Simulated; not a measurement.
# RuNi2Si2, HSE06: a self-consistent calculation at fixed positions

Program: an electronic-structure code (development build), plane waves with its own PAW datasets. The cell is a known structure type with other elements put in, then strained and with its atoms displaced. It was generated, and needn't be a real material.

## Input

Lengths are in Å, energies in eV and positions fractional. Keys for the starting density, mixing and convergence are left out.

```yaml
crystal:
  lattice:
    - [-0.00341, 3.605312, -0.06434]
    - [3.666285, -0.00341, 0.078714]
    - [1.735696, 1.879209, -4.626215]
  atoms:
    - { symbol: Ru, position: [0.038186, 0.979012, 0.99345], spin: 2.0 }
    - { symbol: Ni, position: [0.725202, 0.238938, 0.498935], spin: 2.0 }
    - { symbol: Ni, position: [0.259283, 0.784178, 0.498154], spin: 2.0 }
    - { symbol: Si, position: [0.393405, 0.406356, 0.256645] }
    - { symbol: Si, position: [0.655442, 0.597002, 0.757289] }
kpoints:
  mp_grid: { grid: [5, 5, 4], shift: [0, 0, 0] }
magnetization:
  spin_polarized: true
scf:
  occupations: { method: cold, width: 0.0919 }
hamiltonian:
  pseudopotentials: { kind: paw }
  xc: hse06
basis:
  ecutwfc: 420
```

## Result

- Free energy: -18828.8336 eV per cell, -3765.7667 eV per atom (its zero depends on the PAW datasets)
- Energy extrapolated to zero smearing: -18828.8338 eV per cell
- Valence electrons: 60
- k-points at the start of the run: 51
- Spin: collinear, with every site's spin moment under 0.01 μB

Electrons near each atom are the smooth valence density's integral over a sphere (radii in Å: Ru 1.40, Ni 1.38, Si 1.40). The spheres may overlap, only waves up to 11 Å⁻¹ are summed, and the values aren't ionic charges.

| Atom | Electrons |
|---|---|
| Ru 1 | 14.99 |
| Ni 2 | 18.58 |
| Ni 3 | 18.58 |
| Si 4 | 4.37 |
| Si 5 | 4.17 |

Long-wave Fourier components of the smooth valence density, as its integral over the cell times exp(-iG·r), in electrons:

| h k l | d, Å | Re | Im |
|---|---|---|---|
| 0 0 1 | 4.628 | -19.0 | 0.23 |
| 0 1 0 | 3.457 | 12.4 | 1.18 |
| 1 0 1 | 3.398 | 11.5 | -1.52 |
| 0 1 1 | 3.359 | 4.89 | 2.20 |
| 1 0 0 | 3.320 | 5.33 | -2.38 |
| 1 -1 0 | 2.570 | -16.2 | -6.28 |
| 1 1 1 | 2.568 | -15.1 | -0.47 |
| 0 1 -1 | 2.411 | 4.66 | 1.01 |
| 1 0 2 | 2.385 | 5.53 | -1.52 |
| 0 0 2 | 2.314 | 30.1 | 1.11 |
| 0 1 2 | 2.313 | 10.8 | 1.32 |
| 1 0 -1 | 2.305 | 9.92 | -1.98 |
| 1 -1 1 | 2.301 | 30.0 | 0.77 |
| 1 1 0 | 2.250 | 29.2 | -1.24 |

This state isn't known to be the ground state.
